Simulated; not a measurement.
# Y2Ge4Mg4, a composed functional: a self-consistent calculation at fixed positions

Program: an electronic-structure code (development build), plane waves with its own PAW datasets. The cell is disordered. It was generated, and needn't be a real material.

## Input

Lengths are in Å, energies in eV and positions fractional. Keys for the starting density, mixing and convergence are left out.

```yaml
crystal:
  lattice:
    - [6.805922, -0.063089, -0.541682]
    - [-0.493449, 5.625201, 1.002932]
    - [0.921601, 0.208424, 5.724945]
  atoms:
    - { symbol: "Y", position: [0.803533, 0.028672, 0.614928] }
    - { symbol: "Y", position: [0.227812, 0.88133, 0.828475] }
    - { symbol: Ge, position: [0.466795, 0.824535, 0.40641] }
    - { symbol: Ge, position: [0.784162, 0.507621, 0.720574] }
    - { symbol: Ge, position: [0.137215, 0.938972, 0.315214] }
    - { symbol: Ge, position: [0.170162, 0.365625, 0.490798] }
    - { symbol: Mg, position: [0.048958, 0.363834, 0.065977] }
    - { symbol: Mg, position: [0.562281, 0.161339, 0.026125] }
    - { symbol: Mg, position: [0.55617, 0.400419, 0.392774] }
    - { symbol: Mg, position: [0.820393, 0.777697, 0.129973] }
kpoints:
  mp_grid: { grid: [3, 3, 3], shift: [0.0, 0.5, 0.5] }
magnetization:
  spin_polarized: false
scf:
  occupations: { method: fermi_dirac }
  lower_state_search: "off"
hamiltonian:
  pseudopotentials: { kind: paw }
  xc: { exchange: { slater: 0.85, pbe: 0.15 }, correlation: pbesol }
basis:
  ecutwfc: 420
```

## Result

- Free energy: -31861.6716 eV per cell, -3186.1672 eV per atom (its zero depends on the PAW datasets)
- Energy extrapolated to zero smearing: -31861.5601 eV per cell
- Valence electrons: 118
- k-points at the start of the run: 14
- Spin: not polarised

Electrons near each atom are the smooth valence density's integral over a sphere (radii in Å: Y 1.40, Ge 1.40, Mg 1.40). The spheres may overlap, only waves up to 11 Å⁻¹ are summed, and the values aren't ionic charges.

| Atom | Electrons |
|---|---|
| Y 1 | 9.01 |
| Y 2 | 8.91 |
| Ge 3 | 13.02 |
| Ge 4 | 12.84 |
| Ge 5 | 13.03 |
| Ge 6 | 12.80 |
| Mg 7 | 8.96 |
| Mg 8 | 9.10 |
| Mg 9 | 9.16 |
| Mg 10 | 9.04 |

Long-wave Fourier components of the smooth valence density, as its integral over the cell times exp(-iG·r), in electrons:

| h k l | d, Å | Re | Im |
|---|---|---|---|
| 1 0 0 | 6.751 | 4.63 | 0.64 |
| 0 0 1 | 5.662 | -16.5 | -10.4 |
| 0 1 0 | 5.581 | 4.50 | 0.69 |
| 1 -1 0 | 4.598 | -2.11 | -7.52 |
| 1 0 1 | 4.577 | -5.46 | 12.9 |
| 0 1 1 | 4.456 | 8.17 | -11.0 |
| 1 0 -1 | 4.133 | 19.4 | 4.31 |
| 1 1 0 | 4.056 | -4.83 | -12.1 |
| 1 -1 -1 | 3.754 | -12.3 | -3.05 |
| 1 1 1 | 3.685 | -3.86 | 9.18 |
| 0 1 -1 | 3.621 | -0.51 | 7.48 |
| 1 -1 1 | 3.409 | -5.14 | -21.3 |
| 2 0 0 | 3.376 | -4.93 | -17.0 |
| 2 -1 0 | 3.066 | 21.0 | 9.07 |

This state isn't known to be the ground state.
